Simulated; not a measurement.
# Ga4Ca4N4, PBE: a self-consistent calculation at fixed positions

Program: an electronic-structure code (development build), plane waves with its own PAW datasets. The cell is a slab in vacuum. It was generated, and needn't be a real material.

## Input

Lengths are in Å, energies in eV and positions fractional. Keys for the starting density, mixing and convergence are left out.

```yaml
crystal:
  lattice:
    - [3.480201, 0.0, 0.0]
    - [0.012639, -7.477659, 0.0]
    - [0.0, 0.0, 16.083291]
  atoms:
    - { symbol: Ga, position: [0.023842, 0.087233, 0.166661] }
    - { symbol: Ga, position: [0.96372, 0.078413, 0.390629] }
    - { symbol: Ga, position: [0.462274, 0.906504, 0.070676] }
    - { symbol: Ga, position: [0.425399, 0.915611, 0.284295] }
    - { symbol: Ca, position: [0.989887, 0.639346, 0.169852] }
    - { symbol: Ca, position: [0.937908, 0.637322, 0.390694] }
    - { symbol: Ca, position: [0.475593, 0.329105, 0.057739] }
    - { symbol: Ca, position: [0.516373, 0.347298, 0.270313] }
    - { symbol: "N", position: [0.015949, 0.333736, 0.169667] }
    - { symbol: "N", position: [0.977518, 0.338289, 0.394421] }
    - { symbol: "N", position: [0.498336, 0.664688, 0.054355] }
    - { symbol: "N", position: [0.434475, 0.654886, 0.27545] }
kpoints:
  mp_grid: { grid: [5, 3, 1], shift: [0.5, 0.5, 0.0] }
magnetization:
  spin_polarized: false
scf:
  occupations: { method: fermi_dirac }
  lower_state_search: "off"
hamiltonian:
  pseudopotentials: { kind: paw }
  xc: pbe
basis:
  ecutwfc: 420
```

## Result

- Free energy: -23938.8000 eV per cell, -1994.9000 eV per atom (its zero depends on the PAW datasets)
- Energy extrapolated to zero smearing: -23938.7261 eV per cell
- Valence electrons: 112
- k-points at the start of the run: 8
- Spin: not polarised

Electrons near each atom are the smooth valence density's integral over a sphere (radii in Å: Ga 1.40, Ca 1.40, N 1.02). The spheres may overlap, only waves up to 11 Å⁻¹ are summed, and the values aren't ionic charges.

| Atom | Electrons |
|---|---|
| Ga 1 | 12.46 |
| Ga 2 | 12.06 |
| Ga 3 | 12.32 |
| Ga 4 | 12.21 |
| Ca 5 | 8.75 |
| Ca 6 | 8.60 |
| Ca 7 | 8.54 |
| Ca 8 | 8.72 |
| N 9 | 4.91 |
| N 10 | 4.64 |
| N 11 | 4.69 |
| N 12 | 4.80 |

Long-wave Fourier components of the smooth valence density, as its integral over the cell times exp(-iG·r), in electrons:

| h k l | d, Å | Re | Im |
|---|---|---|---|
| 0 0 1 | 16.083 | 12.7 | -79.0 |
| 0 0 2 | 8.042 | -14.5 | -6.41 |
| 0 1 0 | 7.478 | 10.6 | -0.78 |
| 0 1 1 | 6.781 | 0.25 | -4.97 |
| 0 1 -1 | 6.781 | 2.01 | 10.6 |
| 0 1 2 | 5.476 | -0.62 | -0.64 |
| 0 1 -2 | 5.476 | -1.62 | 1.23 |
| 0 0 3 | 5.361 | 7.79 | -22.0 |
| 0 1 3 | 4.357 | -0.77 | 1.04 |
| 0 1 -3 | 4.357 | 3.15 | 10.7 |
| 0 0 4 | 4.021 | -14.2 | -7.43 |
| 0 2 0 | 3.739 | 3.99 | -0.72 |
| 0 2 1 | 3.642 | -5.15 | 6.18 |
| 0 2 -1 | 3.642 | -1.71 | 14.1 |

This state isn't known to be the ground state.
